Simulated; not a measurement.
# Te6Nb3, PBE: a self-consistent calculation at fixed positions

Program: an electronic-structure code (development build), plane waves with its own PAW datasets. The cell is disordered. It was generated, and needn't be a real material.

## Input

Lengths are in Å, energies in eV and positions fractional. Keys for the starting density, mixing and convergence are left out.

```yaml
crystal:
  lattice:
    - [6.360579, -0.092337, -0.754012]
    - [-0.190419, 6.224668, 0.6792]
    - [-0.085653, 0.64385, 6.669849]
  atoms:
    - { symbol: Te, position: [0.16834, 0.684602, 0.100566] }
    - { symbol: Te, position: [0.993029, 0.020462, 0.299111] }
    - { symbol: Te, position: [0.546004, 0.211189, 0.418829] }
    - { symbol: Te, position: [0.767493, 0.420728, 0.06527] }
    - { symbol: Te, position: [0.303995, 0.846275, 0.657687] }
    - { symbol: Te, position: [0.396628, 0.129357, 0.96825] }
    - { symbol: Nb, position: [0.148844, 0.392902, 0.545587] }
    - { symbol: Nb, position: [0.715534, 0.631396, 0.592466] }
    - { symbol: Nb, position: [0.839415, 0.046985, 0.830121] }
kpoints:
  mp_grid: { grid: [3, 3, 3], shift: [0.5, 0.5, 0.5] }
magnetization:
  spin_polarized: false
scf:
  occupations: { method: fermi_dirac, width: 0.0146 }
  lower_state_search: "off"
hamiltonian:
  pseudopotentials: { kind: paw }
  xc: pbe
basis:
  ecutwfc: 420
```

## Result

- Free energy: -55529.9307 eV per cell, -6169.9923 eV per atom (its zero depends on the PAW datasets)
- Energy extrapolated to zero smearing: -55529.9265 eV per cell
- Valence electrons: 135
- k-points at the start of the run: 14
- Spin: not polarised

Electrons near each atom are the smooth valence density's integral over a sphere (radii in Å: Te 1.40, Nb 1.40). The spheres may overlap, only waves up to 11 Å⁻¹ are summed, and the values aren't ionic charges.

| Atom | Electrons |
|---|---|
| Te 1 | 14.04 |
| Te 2 | 14.04 |
| Te 3 | 14.05 |
| Te 4 | 14.05 |
| Te 5 | 14.04 |
| Te 6 | 14.05 |
| Nb 7 | 10.92 |
| Nb 8 | 10.89 |
| Nb 9 | 10.92 |

Long-wave Fourier components of the smooth valence density, as its integral over the cell times exp(-iG·r), in electrons:

| h k l | d, Å | Re | Im |
|---|---|---|---|
| 0 0 1 | 6.511 | -0.81 | -0.57 |
| 1 0 0 | 6.347 | 3.25 | -4.06 |
| 0 1 0 | 6.130 | 11.1 | -9.71 |
| 0 1 1 | 4.984 | -8.53 | 2.94 |
| 1 0 -1 | 4.851 | 2.18 | 12.7 |
| 1 -1 0 | 4.480 | -15.6 | -21.4 |
| 1 1 0 | 4.342 | 12.3 | 2.60 |
| 1 0 1 | 4.290 | 5.76 | -8.54 |
| 1 -1 -1 | 4.169 | -4.20 | -10.1 |
| 0 1 -1 | 4.078 | 9.69 | -4.66 |
| 1 1 1 | 3.711 | 16.8 | -11.2 |
| 1 1 -1 | 3.521 | -5.42 | 13.1 |
| 1 -1 1 | 3.347 | -21.2 | -12.2 |
| 0 0 2 | 3.256 | 17.2 | -12.4 |

This state isn't known to be the ground state.
